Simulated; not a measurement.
# Zn3Ti, r2SCAN: a self-consistent calculation at fixed positions

Program: an electronic-structure code (development build), plane waves with its own PAW datasets. The cell is a known structure type with other elements put in, then strained and with its atoms displaced. It was generated, and needn't be a real material.

## Input

Lengths are in Å, energies in eV and positions fractional. Keys for the starting density, mixing and convergence are left out.

```yaml
crystal:
  lattice:
    - [3.830241, -0.003616, 0.154212]
    - [-0.003616, 3.77886, -0.021571]
    - [0.154212, -0.021571, 3.807949]
  atoms:
    - { symbol: Zn, position: [0.96747, 0.485493, 0.491804] }
    - { symbol: Zn, position: [0.480992, 0.005127, 0.537711] }
    - { symbol: Zn, position: [0.517533, 0.525734, 0.986967] }
    - { symbol: Ti, position: [0.986157, 0.984966, 0.001381] }
kpoints:
  mp_grid: { grid: [5, 5, 5], shift: [0.5, 0.5, 0.5] }
magnetization:
  spin_polarized: false
scf:
  occupations: { method: fermi_dirac }
  lower_state_search: "off"
hamiltonian:
  pseudopotentials: { kind: paw }
  xc: r2scan
basis:
  ecutwfc: 500
```

## Result

- Free energy: -12481.9072 eV per cell, -3120.4768 eV per atom (its zero depends on the PAW datasets)
- Energy extrapolated to zero smearing: -12481.8706 eV per cell
- Valence electrons: 48
- k-points at the start of the run: 63
- Spin: not polarised

Electrons near each atom are the smooth valence density's integral over a sphere (radii in Å: Zn 1.40, Ti 1.40). The spheres may overlap, only waves up to 11 Å⁻¹ are summed, and the values aren't ionic charges.

| Atom | Electrons |
|---|---|
| Zn 1 | 11.64 |
| Zn 2 | 11.66 |
| Zn 3 | 11.68 |
| Ti 4 | 11.01 |

Long-wave Fourier components of the smooth valence density, as its integral over the cell times exp(-iG·r), in electrons:

| h k l | d, Å | Re | Im |
|---|---|---|---|
| 1 0 0 | 3.821 | -0.96 | 2.60 |
| 0 0 1 | 3.799 | -0.62 | 2.45 |
| 0 1 0 | 3.779 | -0.75 | 1.18 |
| 1 0 1 | 2.809 | -1.10 | -2.25 |
| 0 1 -1 | 2.694 | -0.99 | 1.30 |
| 1 -1 0 | 2.688 | -1.23 | -1.74 |
| 1 1 0 | 2.685 | -1.40 | -3.95 |
| 0 1 1 | 2.664 | -1.17 | 4.43 |
| 1 0 -1 | 2.591 | -1.71 | 3.62 |
| 1 -1 1 | 2.265 | 26.4 | 1.40 |
| 1 1 1 | 2.245 | 25.7 | 0.95 |
| 1 1 -1 | 2.144 | 24.2 | 2.41 |
| 1 -1 -1 | 2.130 | 24.7 | 2.75 |
| 2 0 0 | 1.910 | 21.9 | 3.33 |

This state isn't known to be the ground state.
